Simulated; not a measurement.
# Au2Sr2B2, r2SCAN: a self-consistent calculation at fixed positions

Program: an electronic-structure code (development build), plane waves with its own PAW datasets. The cell is a known structure type with other elements put in, at an estimated volume. It was generated, and needn't be a real material.

## Input

Lengths are in Å, energies in eV and positions fractional. Keys for the starting density, mixing and convergence are left out.

```yaml
crystal:
  lattice:
    - [2.11417, 3.66185, 0.0]
    - [-2.11417, 3.66185, 0.0]
    - [0.0, 0.0, 7.870216]
  atoms:
    - { symbol: Au, position: [0.0, 0.0, 0.0] }
    - { symbol: Au, position: [0.0, 0.0, 0.5] }
    - { symbol: Sr, position: [0.3333, 0.3334, 0.25] }
    - { symbol: Sr, position: [0.6666, 0.6667, 0.75] }
    - { symbol: B, position: [0.3333, 0.3334, 0.75] }
    - { symbol: B, position: [0.6666, 0.6667, 0.25] }
kpoints:
  mp_grid: { grid: [5, 5, 3], shift: [0.0, 0.0, 0.0] }
magnetization:
  spin_polarized: false
scf:
  occupations: { method: fermi_dirac, width: 0.0174 }
  lower_state_search: "off"
hamiltonian:
  pseudopotentials: { kind: paw }
  xc: r2scan
basis:
  ecutwfc: 500
```

## Result

- Free energy: -33744.1704 eV per cell, -5624.0284 eV per atom (its zero depends on the PAW datasets)
- Energy extrapolated to zero smearing: -33744.1674 eV per cell
- Valence electrons: 64
- k-points at the start of the run: 18
- Spin: not polarised

Electrons near each atom are the smooth valence density's integral over a sphere (radii in Å: Au 1.40, Sr 1.40, B 1.15). The spheres may overlap, only waves up to 11 Å⁻¹ are summed, and the values aren't ionic charges.

| Atom | Electrons |
|---|---|
| Au 1 | 17.80 |
| Au 2 | 17.80 |
| Sr 3 | 8.32 |
| Sr 4 | 8.32 |
| B 5 | 2.33 |
| B 6 | 2.33 |

Long-wave Fourier components of the smooth valence density, as its integral over the cell times exp(-iG·r), in electrons:

| h k l | d, Å | Re | Im |
|---|---|---|---|
| 0 0 2 | 3.935 | 12.4 | 0.00 |
| 1 1 0 | 3.662 | 19.9 | 0.00 |
| 0 1 0 | 3.662 | 19.9 | 0.00 |
| 1 0 0 | 3.662 | 19.9 | 0.00 |
| 1 1 1 | 3.320 | 6.31 | 0.00 |
| 1 1 -1 | 3.320 | -6.31 | 0.00 |
| 0 1 1 | 3.320 | -6.31 | 0.00 |
| 0 1 -1 | 3.320 | 6.31 | 0.00 |
| 1 0 1 | 3.320 | -6.31 | 0.00 |
| 1 0 -1 | 3.320 | 6.31 | 0.00 |
| 1 1 2 | 2.681 | 26.1 | 0.00 |
| 1 1 -2 | 2.681 | 26.1 | 0.00 |
| 0 1 2 | 2.681 | 26.1 | 0.00 |
| 0 1 -2 | 2.681 | 26.1 | 0.00 |

This state isn't known to be the ground state.
